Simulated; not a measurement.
# Sn2Tl4As4S11, r2SCAN: a self-consistent calculation at fixed positions

Program: an electronic-structure code (development build), plane waves with its own PAW datasets. The cell is a crystal's, with a point defect. It was generated, and needn't be a real material.

## Input

Lengths are in Å, energies in eV and positions fractional. Keys for the starting density, mixing and convergence are left out.

```yaml
crystal:
  lattice:
    - [10.581052, 5.957589, 0.02038]
    - [-3.569137, 6.030542, -0.18809]
    - [0.111787, -0.168383, 7.09224]
  atoms:
    - { symbol: Sn, position: [0.003034, 0.981096, 0.01113] }
    - { symbol: Sn, position: [0.498768, 0.508344, 0.979767] }
    - { symbol: Tl, position: [0.161661, 0.515763, 0.369995] }
    - { symbol: Tl, position: [0.670956, 0.997662, 0.402915] }
    - { symbol: Tl, position: [0.340049, 0.987411, 0.613167] }
    - { symbol: Tl, position: [0.833371, 0.486874, 0.632832] }
    - { symbol: As, position: [0.152342, 0.510718, 0.922495] }
    - { symbol: As, position: [0.670393, 0.982956, 0.903267] }
    - { symbol: As, position: [0.339218, 0.011673, 0.080651] }
    - { symbol: As, position: [0.829644, 0.495986, 0.069964] }
    - { symbol: S, position: [0.102841, 0.225876, 0.761659] }
    - { symbol: S, position: [0.608955, 0.715551, 0.753358] }
    - { symbol: S, position: [0.339129, 0.549373, 0.738606] }
    - { symbol: S, position: [0.832913, 0.024673, 0.761708] }
    - { symbol: S, position: [0.560316, 0.238819, 0.779523] }
    - { symbol: S, position: [0.399461, 0.262771, 0.198755] }
    - { symbol: S, position: [0.895735, 0.772962, 0.223248] }
    - { symbol: S, position: [0.174319, 0.96942, 0.242905] }
    - { symbol: S, position: [0.673844, 0.450455, 0.244679] }
    - { symbol: S, position: [0.413864, 0.800254, 0.240371] }
    - { symbol: S, position: [0.932171, 0.278773, 0.234026] }
kpoints:
  mp_grid: { grid: [2, 3, 3], shift: [0.5, 0.5, 0.0] }
magnetization:
  spin_polarized: false
scf:
  occupations: { method: fermi_dirac }
  lower_state_search: "off"
hamiltonian:
  pseudopotentials: { kind: paw }
  xc: r2scan
total_charge: -1
basis:
  ecutwfc: 500
```

## Result

- Free energy: -87332.9209 eV per cell, -4158.7105 eV per atom (its zero depends on the PAW datasets)
- Energy extrapolated to zero smearing: -87332.8521 eV per cell
- Valence electrons: 207
- k-points at the start of the run: 9
- Spin: not polarised

Electrons near each atom are the smooth valence density's integral over a sphere (radii in Å: Sn 1.40, Tl 1.40, As 1.40, S 1.32). The spheres may overlap, only waves up to 11 Å⁻¹ are summed, and the values aren't ionic charges.

| Atom | Electrons |
|---|---|
| Sn 1 | 12.10 |
| Sn 2 | 12.13 |
| Tl 3 | 11.13 |
| Tl 4 | 11.13 |
| Tl 5 | 11.15 |
| Tl 6 | 11.14 |
| As 7 | 13.77 |
| As 8 | 14.12 |
| As 9 | 14.56 |
| As 10 | 14.07 |
| S 11 | 5.21 |
| S 12 | 5.36 |
| S 13 | 5.15 |
| S 14 | 5.32 |
| S 15 | 5.31 |
| S 16 | 5.54 |
| S 17 | 5.34 |
| S 18 | 5.29 |
| S 19 | 5.24 |
| S 20 | 5.39 |
| S 21 | 5.25 |

Long-wave Fourier components of the smooth valence density, as its integral over the cell times exp(-iG·r), in electrons:

| h k l | d, Å | Re | Im |
|---|---|---|---|
| 1 0 0 | 12.140 | -4.34 | 3.41 |
| 0 0 1 | 7.084 | 44.2 | -1.45 |
| 0 1 0 | 6.998 | 1.32 | -0.99 |
| 1 0 1 | 6.125 | -4.96 | -7.71 |
| 1 -1 0 | 6.120 | -16.4 | 1.12 |
| 1 0 -1 | 6.112 | 8.27 | 7.34 |
| 2 0 0 | 6.070 | -17.8 | 4.79 |
| 1 1 0 | 6.007 | -16.9 | -5.16 |
| 0 1 -1 | 5.122 | -5.19 | 1.60 |
| 0 1 1 | 4.846 | -0.20 | -2.04 |
| 1 -1 1 | 4.749 | -1.03 | -1.05 |
| 1 1 -1 | 4.690 | 17.6 | 1.34 |
| 2 -1 0 | 4.635 | -1.14 | 6.75 |
| 2 0 1 | 4.615 | 26.0 | 0.71 |

This state isn't known to be the ground state.
